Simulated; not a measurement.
# Na5ReO6, PBE: a self-consistent calculation at fixed positions

Program: an electronic-structure code (development build), plane waves with its own PAW datasets. The cell matches entry 1535235 of the Crystallography Open Database, at 1.012 times its volume per atom.

## Input

Lengths are in Å, energies in eV and positions fractional. Keys for the starting density, mixing and convergence are left out.

```yaml
crystal:
  lattice:
    - [2.854714, 4.382378, 0.0]
    - [2.854714, -4.382378, 0.0]
    - [2.01811, 0.0, -5.254608]
  atoms:
    - { symbol: Na, position: [0.6667, 0.3333, 0.0] }
    - { symbol: Na, position: [0.3333, 0.6667, 0.0] }
    - { symbol: Na, position: [0.8263, 0.1737, 0.5] }
    - { symbol: Na, position: [0.1737, 0.8263, 0.5] }
    - { symbol: Na, position: [0.5, 0.5, 0.5] }
    - { symbol: Re, position: [0.0, 0.0, 0.0] }
    - { symbol: O, position: [0.6552, 0.9306, 0.2129] }
    - { symbol: O, position: [0.0694, 0.3448, 0.7871] }
    - { symbol: O, position: [0.3448, 0.0694, 0.7871] }
    - { symbol: O, position: [0.9306, 0.6552, 0.2129] }
    - { symbol: O, position: [0.7974, 0.7974, 0.7994] }
    - { symbol: O, position: [0.2026, 0.2026, 0.2006] }
kpoints:
  mp_grid: { grid: [4, 4, 4], shift: [0.5, 0.5, 0.0] }
magnetization:
  spin_polarized: false
scf:
  occupations: { method: fermi_dirac, width: 0.0127 }
  lower_state_search: "off"
hamiltonian:
  pseudopotentials: { kind: paw }
  xc: pbe
basis:
  ecutwfc: 420
```

## Result

- Free energy: -21709.1778 eV per cell, -1809.0981 eV per atom (its zero depends on the PAW datasets)
- Energy extrapolated to zero smearing: -21709.1778 eV per cell
- Valence electrons: 96
- k-points at the start of the run: 22
- Spin: not polarised

Electrons near each atom are the smooth valence density's integral over a sphere (radii in Å: Na 1.40, Re 1.40, O 0.95). The spheres may overlap, only waves up to 11 Å⁻¹ are summed, and the values aren't ionic charges.

| Atom | Electrons |
|---|---|
| Na 1 | 8.78 |
| Na 2 | 8.78 |
| Na 3 | 8.55 |
| Na 4 | 8.55 |
| Na 5 | 8.60 |
| Re 6 | 15.67 |
| O 7 | 5.84 |
| O 8 | 5.84 |
| O 9 | 5.84 |
| O 10 | 5.84 |
| O 11 | 5.78 |
| O 12 | 5.78 |

Long-wave Fourier components of the smooth valence density, as its integral over the cell times exp(-iG·r), in electrons:

| h k l | d, Å | Re | Im |
|---|---|---|---|
| 0 0 1 | 5.255 | 12.5 | 0.00 |
| 0 1 0 | 4.554 | 9.63 | 0.00 |
| 1 0 0 | 4.554 | 9.63 | 0.00 |
| 1 -1 0 | 4.382 | 9.30 | 0.00 |
| 0 1 1 | 4.123 | 8.30 | 0.00 |
| 1 0 1 | 4.123 | 8.30 | 0.00 |
| 1 -1 1 | 3.365 | 5.05 | 0.00 |
| 1 -1 -1 | 3.365 | 5.05 | 0.00 |
| 0 1 -1 | 3.015 | 0.46 | 0.00 |
| 1 0 -1 | 3.015 | 0.46 | 0.00 |
| 1 1 1 | 2.819 | -0.74 | 0.00 |
| 1 1 0 | 2.665 | 17.3 | 0.00 |
| 0 1 2 | 2.655 | -4.50 | 0.00 |
| 1 0 2 | 2.655 | -4.50 | 0.00 |

This state isn't known to be the ground state.
